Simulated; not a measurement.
# Zn7F16, PBE: a self-consistent calculation at fixed positions

Program: an electronic-structure code (development build), plane waves with its own PAW datasets. The cell is a crystal's, with a point defect. It was generated, and needn't be a real material.

## Input

Lengths are in Å, energies in eV and positions fractional. Keys for the starting density, mixing and convergence are left out.

```yaml
crystal:
  lattice:
    - [4.73702372, 4.73702372, 0.0]
    - [-4.73702372, 4.73702372, 0.0]
    - [0.0, 0.0, 6.25287131]
  atoms:
    - { symbol: Zn, position: [0.0, 0.0, 0.5] }
    - { symbol: Zn, position: [0.5, 0.5, 0.0] }
    - { symbol: Zn, position: [0.5, 0.5, 0.5] }
    - { symbol: Zn, position: [0.5, 0.0, 0.25] }
    - { symbol: Zn, position: [0.5, 0.0, 0.75] }
    - { symbol: Zn, position: [0.0, 0.5, 0.25] }
    - { symbol: Zn, position: [0.0, 0.5, 0.75] }
    - { symbol: F, position: [0.304, 0.0, 0.0], spin: 0.1667 }
    - { symbol: F, position: [0.304, 0.0, 0.5] }
    - { symbol: F, position: [0.804, 0.5, 0.0] }
    - { symbol: F, position: [0.804, 0.5, 0.5] }
    - { symbol: F, position: [0.696, 0.0, 0.0], spin: 0.1667 }
    - { symbol: F, position: [0.696, 0.0, 0.5] }
    - { symbol: F, position: [0.196, 0.5, 0.0] }
    - { symbol: F, position: [0.196, 0.5, 0.5] }
    - { symbol: F, position: [0.5, 0.696, 0.25] }
    - { symbol: F, position: [0.5, 0.696, 0.75] }
    - { symbol: F, position: [0.0, 0.196, 0.25], spin: 0.1667 }
    - { symbol: F, position: [0.0, 0.196, 0.75], spin: 0.1667 }
    - { symbol: F, position: [0.5, 0.304, 0.25] }
    - { symbol: F, position: [0.5, 0.304, 0.75] }
    - { symbol: F, position: [0.0, 0.804, 0.25], spin: 0.1667 }
    - { symbol: F, position: [0.0, 0.804, 0.75], spin: 0.1667 }
kpoints:
  mp_grid: { grid: [3, 3, 3], shift: [0.0, 0.0, 0.5] }
magnetization:
  spin_polarized: true
scf:
  occupations: { method: gaussian, width: 0.0459 }
hamiltonian:
  pseudopotentials: { kind: paw }
  xc: pbe
basis:
  ecutwfc: 420
total_charge: -1
```

## Result

- Free energy: -36167.0867 eV per cell, -1572.4820 eV per atom (its zero depends on the PAW datasets)
- Energy extrapolated to zero smearing: -36167.0806 eV per cell
- Valence electrons: 197
- k-points at the start of the run: 8
- Spin: collinear
- Total spin moment of the cell: about 1.0 μB

Electrons near each atom are the smooth valence density's integral over a sphere (radii in Å: Zn 1.40, F 0.96). The spheres may overlap, only waves up to 11 Å⁻¹ are summed, and the values aren't ionic charges. The spin moments are the program's own, from other spheres that don't overlap.

| Atom | Electrons | Spin moment, μB |
|---|---|---|
| Zn 1 | 11.52 | 0.09 |
| Zn 2 | 11.57 | 0.00 |
| Zn 3 | 11.60 | 0.00 |
| Zn 4 | 11.58 | 0.03 |
| Zn 5 | 11.58 | 0.03 |
| Zn 6 | 11.57 | 0.04 |
| Zn 7 | 11.57 | 0.04 |
| F 8 | 6.66 | 0.13 |
| F 9 | 6.74 | 0.01 |
| F 10 | 6.74 | 0.02 |
| F 11 | 6.75 | 0.01 |
| F 12 | 6.66 | 0.13 |
| F 13 | 6.74 | 0.01 |
| F 14 | 6.74 | 0.02 |
| F 15 | 6.75 | 0.01 |
| F 16 | 6.75 | 0.00 |
| F 17 | 6.75 | 0.00 |
| F 18 | 6.67 | 0.11 |
| F 19 | 6.67 | 0.11 |
| F 20 | 6.75 | 0.00 |
| F 21 | 6.75 | 0.00 |
| F 22 | 6.67 | 0.11 |
| F 23 | 6.67 | 0.11 |

Long-wave Fourier components of the smooth valence density, as its integral over the cell times exp(-iG·r), in electrons:

| h k l | d, Å | Re | Im |
|---|---|---|---|
| 0 1 0 | 6.699 | -10.6 | 0.00 |
| 1 0 0 | 6.699 | -10.6 | 0.00 |
| 0 0 1 | 6.253 | -10.5 | 0.00 |
| 1 1 0 | 4.737 | -9.89 | 0.00 |
| 1 -1 0 | 4.737 | -9.89 | 0.00 |
| 0 1 1 | 4.571 | -9.67 | 0.00 |
| 0 1 -1 | 4.571 | -9.67 | 0.00 |
| 1 0 1 | 4.571 | -9.80 | 0.00 |
| 1 0 -1 | 4.571 | -9.80 | 0.00 |
| 1 1 1 | 3.776 | -9.16 | 0.00 |
| 1 1 -1 | 3.776 | -9.16 | 0.00 |
| 1 -1 1 | 3.776 | -9.16 | 0.00 |
| 1 -1 -1 | 3.776 | -9.16 | 0.00 |
| 0 2 0 | 3.350 | 71.5 | 0.00 |

This state isn't known to be the ground state.
